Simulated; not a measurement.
# F12Ho4, PBE: a self-consistent calculation at fixed positions

Program: an electronic-structure code (development build), plane waves with its own PAW datasets. The cell is a known structure type with other elements put in, at an estimated volume. It was generated, and needn't be a real material.

## Input

Lengths are in Å, energies in eV and positions fractional. Keys for the starting density, mixing and convergence are left out.

```yaml
crystal:
  lattice:
    - [6.41697, 0.0, 0.0]
    - [0.0, 6.846541, 0.0]
    - [0.0, 0.0, 4.319361]
  atoms:
    - { symbol: F, position: [0.522, 0.25, 0.584] }
    - { symbol: F, position: [0.978, 0.75, 0.084] }
    - { symbol: F, position: [0.022, 0.25, 0.916] }
    - { symbol: F, position: [0.478, 0.75, 0.416] }
    - { symbol: Ho, position: [0.368, 0.25, 0.061] }
    - { symbol: Ho, position: [0.132, 0.75, 0.561] }
    - { symbol: Ho, position: [0.868, 0.25, 0.439] }
    - { symbol: Ho, position: [0.632, 0.75, 0.939] }
    - { symbol: F, position: [0.165, 0.066, 0.384] }
    - { symbol: F, position: [0.335, 0.934, 0.884] }
    - { symbol: F, position: [0.665, 0.434, 0.116] }
    - { symbol: F, position: [0.835, 0.566, 0.616] }
    - { symbol: F, position: [0.835, 0.934, 0.616] }
    - { symbol: F, position: [0.665, 0.066, 0.116] }
    - { symbol: F, position: [0.335, 0.566, 0.884] }
    - { symbol: F, position: [0.165, 0.434, 0.384] }
kpoints:
  mp_grid: { grid: [3, 3, 4], shift: [0.0, 0.5, 0.0] }
magnetization:
  spin_polarized: false
scf:
  occupations: { method: fermi_dirac }
  lower_state_search: "off"
hamiltonian:
  pseudopotentials: { kind: paw }
  xc: pbe
basis:
  ecutwfc: 420
```

## Result

- Free energy: -54993.5155 eV per cell, -3437.0947 eV per atom (its zero depends on the PAW datasets)
- Energy extrapolated to zero smearing: -54992.0084 eV per cell
- Valence electrons: 168
- k-points at the start of the run: 12
- Spin: not polarised

Electrons near each atom are the smooth valence density's integral over a sphere (radii in Å: F 0.96, Ho 1.40). The spheres may overlap, only waves up to 11 Å⁻¹ are summed, and the values aren't ionic charges.

| Atom | Electrons |
|---|---|
| F 1 | 6.73 |
| F 2 | 6.73 |
| F 3 | 6.73 |
| F 4 | 6.73 |
| Ho 5 | 18.84 |
| Ho 6 | 18.84 |
| Ho 7 | 18.84 |
| Ho 8 | 18.84 |
| F 9 | 6.75 |
| F 10 | 6.75 |
| F 11 | 6.75 |
| F 12 | 6.75 |
| F 13 | 6.75 |
| F 14 | 6.75 |
| F 15 | 6.75 |
| F 16 | 6.75 |

Long-wave Fourier components of the smooth valence density, as its integral over the cell times exp(-iG·r), in electrons:

| h k l | d, Å | Re | Im |
|---|---|---|---|
| 0 1 1 | 3.653 | -23.4 | 0.00 |
| 0 1 -1 | 3.653 | 23.4 | 0.00 |
| 1 0 1 | 3.583 | -35.1 | 0.00 |
| 1 0 -1 | 3.583 | -35.1 | 0.00 |
| 0 2 0 | 3.423 | -50.0 | 0.00 |
| 2 0 0 | 3.208 | -4.86 | 0.00 |
| 1 1 1 | 3.175 | -29.1 | 0.00 |
| 1 1 -1 | 3.175 | -29.1 | 0.00 |
| 1 -1 1 | 3.175 | 29.1 | 0.00 |
| 1 -1 -1 | 3.175 | 29.1 | 0.00 |
| 2 1 0 | 2.905 | 31.2 | 0.00 |
| 2 -1 0 | 2.905 | -31.2 | 0.00 |
| 2 0 1 | 2.576 | -2.82 | 0.00 |
| 2 0 -1 | 2.576 | 2.82 | 0.00 |

This state isn't known to be the ground state.
